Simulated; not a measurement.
# Yb2Ni2Al4, PBE: a self-consistent calculation at fixed positions

Program: an electronic-structure code (development build), plane waves with its own PAW datasets. The cell matches entry 8104529 of the Crystallography Open Database, at 0.963 times its volume per atom.

## Input

Lengths are in Å, energies in eV and positions fractional. Keys for the starting density, mixing and convergence are left out.

```yaml
crystal:
  lattice:
    - [1.9946091, 4.88210716, 0.0]
    - [1.9946091, -4.88210716, 0.0]
    - [0.0, 0.0, -6.73789044]
  atoms:
    - { symbol: Yb, position: [0.4359, 0.5641, 0.75], spin: 1.0 }
    - { symbol: Yb, position: [0.5641, 0.4359, 0.25], spin: 1.0 }
    - { symbol: Ni, position: [0.7144, 0.2856, 0.75], spin: 2.0 }
    - { symbol: Ni, position: [0.2856, 0.7144, 0.25], spin: 2.0 }
    - { symbol: Al, position: [0.151, 0.849, 0.946], spin: 0.0 }
    - { symbol: Al, position: [0.849, 0.151, 0.446], spin: 0.0 }
    - { symbol: Al, position: [0.849, 0.151, 0.054], spin: 0.0 }
    - { symbol: Al, position: [0.151, 0.849, 0.554], spin: 0.0 }
kpoints:
  mp_grid: { grid: [5, 5, 3], shift: [0.0, 0.0, 0.0] }
magnetization:
  spin_polarized: true
scf:
  occupations: { method: gaussian, width: 0.2947 }
hamiltonian:
  pseudopotentials: { kind: paw }
  xc: pbe
basis:
  ecutwfc: 420
```

## Result

- Free energy: -41423.7466 eV per cell, -5177.9683 eV per atom (its zero depends on the PAW datasets)
- Energy extrapolated to zero smearing: -41423.5646 eV per cell
- Valence electrons: 96
- k-points at the start of the run: 18
- Spin: collinear, with every site's spin moment under 0.01 μB

Electrons near each atom are the smooth valence density's integral over a sphere (radii in Å: Yb 1.40, Ni 1.38, Al 1.40). The spheres may overlap, only waves up to 11 Å⁻¹ are summed, and the values aren't ionic charges.

| Atom | Electrons |
|---|---|
| Yb 1 | 22.18 |
| Yb 2 | 22.18 |
| Ni 3 | 17.99 |
| Ni 4 | 17.99 |
| Al 5 | 2.35 |
| Al 6 | 2.35 |
| Al 7 | 2.35 |
| Al 8 | 2.35 |

Long-wave Fourier components of the smooth valence density, as its integral over the cell times exp(-iG·r), in electrons:

| h k l | d, Å | Re | Im |
|---|---|---|---|
| 1 -1 0 | 4.882 | -3.06 | 0.00 |
| 1 -1 1 | 3.953 | -12.5 | 0.00 |
| 1 -1 -1 | 3.953 | 12.5 | 0.00 |
| 1 0 0 | 3.693 | -37.9 | 0.00 |
| 0 1 0 | 3.693 | -37.9 | 0.00 |
| 0 0 2 | 3.369 | -61.3 | 0.00 |
| 0 1 1 | 3.238 | 13.4 | 0.00 |
| 0 1 -1 | 3.238 | -13.4 | 0.00 |
| 1 0 1 | 3.238 | -13.4 | 0.00 |
| 1 0 -1 | 3.238 | 13.4 | 0.00 |
| 1 -1 2 | 2.773 | 1.61 | 0.00 |
| 1 -1 -2 | 2.773 | 1.61 | 0.00 |
| 1 -2 0 | 2.522 | 4.37 | 0.00 |
| 2 -1 0 | 2.522 | 4.37 | 0.00 |

This state isn't known to be the ground state.
